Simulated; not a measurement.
# Cs2Ni2Sb6, r2SCAN: a self-consistent calculation at fixed positions

Program: an electronic-structure code (development build), plane waves with its own PAW datasets. The cell is a known structure type with other elements put in, at an estimated volume. It was generated, and needn't be a real material.

## Input

Lengths are in Å, energies in eV and positions fractional. Keys for the starting density, mixing and convergence are left out.

```yaml
crystal:
  lattice:
    - [7.396424, 0.0, 0.0]
    - [-3.698212, 6.405493, 0.0]
    - [0.0, 0.0, 6.130853]
  atoms:
    - { symbol: Cs, position: [0.3333, 0.6667, 0.75] }
    - { symbol: Cs, position: [0.6666, 0.3333, 0.25] }
    - { symbol: Ni, position: [0.0, 0.0, 0.0] }
    - { symbol: Ni, position: [0.0, 0.0, 0.5] }
    - { symbol: Sb, position: [0.15346, 0.30692, 0.25] }
    - { symbol: Sb, position: [0.84654, 0.15346, 0.75] }
    - { symbol: Sb, position: [0.69308, 0.84654, 0.25] }
    - { symbol: Sb, position: [0.84654, 0.69308, 0.75] }
    - { symbol: Sb, position: [0.15346, 0.84654, 0.25] }
    - { symbol: Sb, position: [0.30692, 0.15346, 0.75] }
kpoints:
  mp_grid: { grid: [3, 3, 3], shift: [0.0, 0.0, 0.5] }
magnetization:
  spin_polarized: false
scf:
  occupations: { method: fermi_dirac }
  lower_state_search: "off"
hamiltonian:
  pseudopotentials: { kind: paw }
  xc: r2scan
basis:
  ecutwfc: 500
```

## Result

- Free energy: -62058.2773 eV per cell, -6205.8277 eV per atom (its zero depends on the PAW datasets)
- Energy extrapolated to zero smearing: -62058.1645 eV per cell
- Valence electrons: 144
- k-points at the start of the run: 8
- Spin: not polarised

Electrons near each atom are the smooth valence density's integral over a sphere (radii in Å: Cs 1.40, Ni 1.38, Sb 1.40). The spheres may overlap, only waves up to 11 Å⁻¹ are summed, and the values aren't ionic charges.

| Atom | Electrons |
|---|---|
| Cs 1 | 6.70 |
| Cs 2 | 6.70 |
| Ni 3 | 18.15 |
| Ni 4 | 18.15 |
| Sb 5 | 13.10 |
| Sb 6 | 13.10 |
| Sb 7 | 13.10 |
| Sb 8 | 13.10 |
| Sb 9 | 13.10 |
| Sb 10 | 13.10 |

Long-wave Fourier components of the smooth valence density, as its integral over the cell times exp(-iG·r), in electrons:

| h k l | d, Å | Re | Im |
|---|---|---|---|
| 0 1 0 | 6.405 | 47.5 | 0.00 |
| 1 0 0 | 6.405 | 47.5 | 0.00 |
| 1 -1 0 | 6.405 | 47.5 | 0.00 |
| 0 1 1 | 4.429 | 7.15 | 0.00 |
| 0 1 -1 | 4.429 | -7.15 | 0.00 |
| 1 0 1 | 4.429 | -7.16 | 0.00 |
| 1 0 -1 | 4.429 | 7.16 | 0.00 |
| 1 -1 1 | 4.429 | 7.16 | 0.00 |
| 1 -1 -1 | 4.429 | -7.16 | 0.00 |
| 1 1 0 | 3.698 | 18.7 | 0.00 |
| 1 -2 0 | 3.698 | 18.7 | 0.00 |
| 2 -1 0 | 3.698 | 18.7 | 0.01 |
| 0 2 0 | 3.203 | -2.27 | 0.00 |
| 2 0 0 | 3.203 | -2.27 | 0.00 |

This state isn't known to be the ground state.
